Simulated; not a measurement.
# Re4O8, a composed functional: a self-consistent calculation at fixed positions

Program: an electronic-structure code (development build), plane waves with its own PAW datasets. The cell is a known structure type with other elements put in, then strained and with its atoms displaced. It was generated, and needn't be a real material.

## Input

Lengths are in Å, energies in eV and positions fractional. Keys for the starting density, mixing and convergence are left out.

```yaml
crystal:
  lattice:
    - [5.449189, -0.098999, -0.084669]
    - [-0.097859, 5.487125, 0.006475]
    - [-0.066844, 0.005171, 4.494839]
  atoms:
    - { symbol: Re, position: [0.997104, 0.025636, 0.000966] }
    - { symbol: Re, position: [0.500911, 0.031627, 0.477867] }
    - { symbol: Re, position: [0.488212, 0.509824, 0.999923] }
    - { symbol: Re, position: [0.99002, 0.517634, 0.510432] }
    - { symbol: O, position: [0.064962, 0.067322, 0.438615] }
    - { symbol: O, position: [0.416118, 0.931891, 0.905859] }
    - { symbol: O, position: [0.588411, 0.444665, 0.585705] }
    - { symbol: O, position: [0.92728, 0.597266, 0.074449] }
    - { symbol: O, position: [0.931227, 0.98202, 0.576214] }
    - { symbol: O, position: [0.591302, 0.061536, 0.10974] }
    - { symbol: O, position: [0.402287, 0.547288, 0.384073] }
    - { symbol: O, position: [0.062062, 0.44685, 0.926923] }
kpoints:
  mp_grid: { grid: [4, 4, 4], shift: [0.5, 0.0, 0.5] }
magnetization:
  spin_polarized: false
scf:
  occupations: { method: fermi_dirac }
  lower_state_search: "off"
hamiltonian:
  pseudopotentials: { kind: paw }
  xc: { exchange: r2scan, correlation: pbe }
basis:
  ecutwfc: 500
```

## Result

- Free energy: -48028.6795 eV per cell, -4002.3900 eV per atom (its zero depends on the PAW datasets)
- Energy extrapolated to zero smearing: -48028.5228 eV per cell
- Valence electrons: 108
- k-points at the start of the run: 32
- Spin: not polarised

Electrons near each atom are the smooth valence density's integral over a sphere (radii in Å: Re 1.40, O 0.95). The spheres may overlap, only waves up to 11 Å⁻¹ are summed, and the values aren't ionic charges.

| Atom | Electrons |
|---|---|
| Re 1 | 13.74 |
| Re 2 | 14.00 |
| Re 3 | 13.87 |
| Re 4 | 13.71 |
| O 5 | 6.82 |
| O 6 | 5.76 |
| O 7 | 5.81 |
| O 8 | 6.00 |
| O 9 | 6.83 |
| O 10 | 5.95 |
| O 11 | 5.88 |
| O 12 | 6.04 |

Long-wave Fourier components of the smooth valence density, as the integral over the cell of the density times exp(-iG·r), in electrons:

| h k l | d, Å | Re | Im |
|---|---|---|---|
| 0 1 0 | 5.484 | 0.09 | -2.59 |
| 1 0 0 | 5.445 | 1.52 | 0.54 |
| 0 0 1 | 4.493 | 0.02 | -1.67 |
| 1 -1 0 | 3.935 | -0.07 | 0.51 |
| 1 1 0 | 3.796 | 1.67 | 1.68 |
| 1 0 -1 | 3.518 | -0.14 | -4.08 |
| 0 1 1 | 3.478 | -1.06 | 1.49 |
| 0 1 -1 | 3.473 | -1.27 | 4.10 |
| 1 0 1 | 3.415 | -0.31 | 1.86 |
| 1 -1 -1 | 2.995 | 8.06 | 3.98 |
| 1 1 -1 | 2.929 | 4.45 | -2.56 |
| 1 -1 1 | 2.927 | 9.68 | 4.23 |
| 1 1 1 | 2.872 | 11.3 | -0.98 |
| 0 2 0 | 2.742 | 51.6 | -10.7 |

This state isn't known to be the ground state.
